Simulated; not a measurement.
# Ni4Si4, a composed functional: a self-consistent calculation at fixed positions

Program: an electronic-structure code (development build), plane waves with its own PAW datasets. The cell is strained, with displaced atoms. It was generated, and needn't be a real material.

## Input

Lengths are in Å, energies in eV and positions fractional. Keys for the starting density, mixing and convergence are left out.

```yaml
crystal:
  lattice:
    - [3.243296, 2.965967, -0.083345]
    - [-3.1951, 2.913839, -0.079959]
    - [-0.00243, -0.126736, 4.723639]
  atoms:
    - { symbol: Ni, position: [0.249804, 0.999572, 0.339098] }
    - { symbol: Ni, position: [0.778844, 0.51142, 0.340391] }
    - { symbol: Ni, position: [0.746172, 0.9925, 0.654055] }
    - { symbol: Ni, position: [0.220388, 0.493251, 0.671452] }
    - { symbol: Si, position: [0.231276, 0.981431, 0.832991] }
    - { symbol: Si, position: [0.739861, 0.507978, 0.859874] }
    - { symbol: Si, position: [0.757249, 0.045288, 0.148317] }
    - { symbol: Si, position: [0.250189, 0.488925, 0.16332] }
kpoints:
  mp_grid: { grid: [4, 4, 4], shift: [0.0, 0.0, 0.0] }
magnetization:
  spin_polarized: false
scf:
  occupations: { method: tetrahedron }
  lower_state_search: "off"
hamiltonian:
  pseudopotentials: { kind: paw }
  xc: { exchange: { rpbe: 0.57, rpw86: 0.43 }, correlation: pbe }
basis:
  ecutwfc: 420
```

## Result

- Free energy: -25990.2927 eV per cell, -3248.7866 eV per atom (its zero depends on the PAW datasets)
- Valence electrons: 88
- k-points at the start of the run: 36
- Spin: not polarised

Electrons near each atom are the smooth valence density's integral over a sphere (radii in Å: Ni 1.38, Si 1.40). The spheres may overlap, only waves up to 11 Å⁻¹ are summed, and the values aren't ionic charges.

| Atom | Electrons |
|---|---|
| Ni 1 | 18.28 |
| Ni 2 | 18.34 |
| Ni 3 | 18.26 |
| Ni 4 | 18.32 |
| Si 5 | 3.97 |
| Si 6 | 3.97 |
| Si 7 | 4.01 |
| Si 8 | 3.97 |

Long-wave Fourier components of the smooth valence density, as its integral over the cell times exp(-iG·r), in electrons:

| h k l | d, Å | Re | Im |
|---|---|---|---|
| 0 0 1 | 4.718 | -28.2 | 0.17 |
| 1 0 0 | 4.374 | 5.58 | 0.02 |
| 0 1 0 | 4.304 | -0.06 | 0.83 |
| 1 0 -1 | 3.275 | -2.77 | -0.99 |
| 0 1 -1 | 3.245 | -1.65 | -0.14 |
| 1 -1 0 | 3.219 | -3.36 | -0.10 |
| 1 0 1 | 3.144 | -1.94 | -1.22 |
| 0 1 1 | 3.119 | -1.02 | -1.44 |
| 1 1 0 | 2.936 | -6.80 | 0.01 |
| 1 -1 -1 | 2.659 | 42.4 | 0.36 |
| 1 -1 1 | 2.659 | -39.6 | 0.36 |
| 1 1 -1 | 2.556 | 43.6 | 0.91 |
| 1 1 1 | 2.434 | -35.5 | -0.32 |
| 0 0 2 | 2.359 | -21.7 | 0.46 |

This state isn't known to be the ground state.
